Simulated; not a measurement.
# YHg, a composed functional: a self-consistent calculation at fixed positions

Program: an electronic-structure code (development build), plane waves with its own PAW datasets. The cell matches entry 1523310 of the Crystallography Open Database, at 1.029 times its volume per atom.

## Input

Lengths are in Å, energies in eV and positions fractional. Keys for the starting density, mixing and convergence are left out.

```yaml
crystal:
  lattice:
    - [3.71737, 0.0, 0.0]
    - [0.0, 3.71737, 0.0]
    - [0.0, 0.0, 3.71737]
  atoms:
    - { symbol: "Y", position: [0.5, 0.5, 0.5] }
    - { symbol: Hg, position: [0.0, 0.0, 0.0] }
kpoints:
  mp_grid: { grid: [5, 5, 5], shift: [0.0, 0.0, 0.0] }
magnetization:
  spin_polarized: false
scf:
  occupations: { method: fermi_dirac, width: 0.1099 }
  lower_state_search: "off"
hamiltonian:
  pseudopotentials: { kind: paw }
  xc:
    exchange: { pbe: { weight: 1.0, kappa: 0.603, mu: 0.1754 } }
    correlation: { pbe: { weight: 1.0, beta: 0.059 } }
basis:
  ecutwfc: 420
```

## Result

- Free energy: -17562.0359 eV per cell, -8781.0179 eV per atom (its zero depends on the PAW datasets)
- Energy extrapolated to zero smearing: -17561.9874 eV per cell
- Valence electrons: 31
- k-points at the start of the run: 10
- Spin: not polarised

Electrons near each atom are the smooth valence density's integral over a sphere (radii in Å: Y 1.40, Hg 1.40). The spheres may overlap, only waves up to 11 Å⁻¹ are summed, and the values aren't ionic charges.

| Atom | Electrons |
|---|---|
| Y 1 | 8.80 |
| Hg 2 | 18.66 |

Long-wave Fourier components of the smooth valence density, as its integral over the cell times exp(-iG·r), in electrons:

| h k l | d, Å | Re | Im |
|---|---|---|---|
| 0 0 1 | 3.717 | 8.11 | 0.00 |
| 0 1 0 | 3.717 | 8.11 | 0.00 |
| 1 0 0 | 3.717 | 8.11 | 0.00 |
| 0 1 1 | 2.629 | 15.4 | 0.00 |
| 0 1 -1 | 2.629 | 15.4 | 0.00 |
| 1 0 1 | 2.629 | 15.4 | 0.00 |
| 1 0 -1 | 2.629 | 15.4 | 0.00 |
| 1 1 0 | 2.629 | 15.4 | 0.00 |
| 1 -1 0 | 2.629 | 15.4 | 0.00 |
| 1 1 1 | 2.146 | 5.21 | 0.00 |
| 1 1 -1 | 2.146 | 5.21 | 0.00 |
| 1 -1 1 | 2.146 | 5.21 | 0.00 |
| 1 -1 -1 | 2.146 | 5.21 | 0.00 |
| 0 0 2 | 1.859 | 9.25 | 0.00 |

This state isn't known to be the ground state.
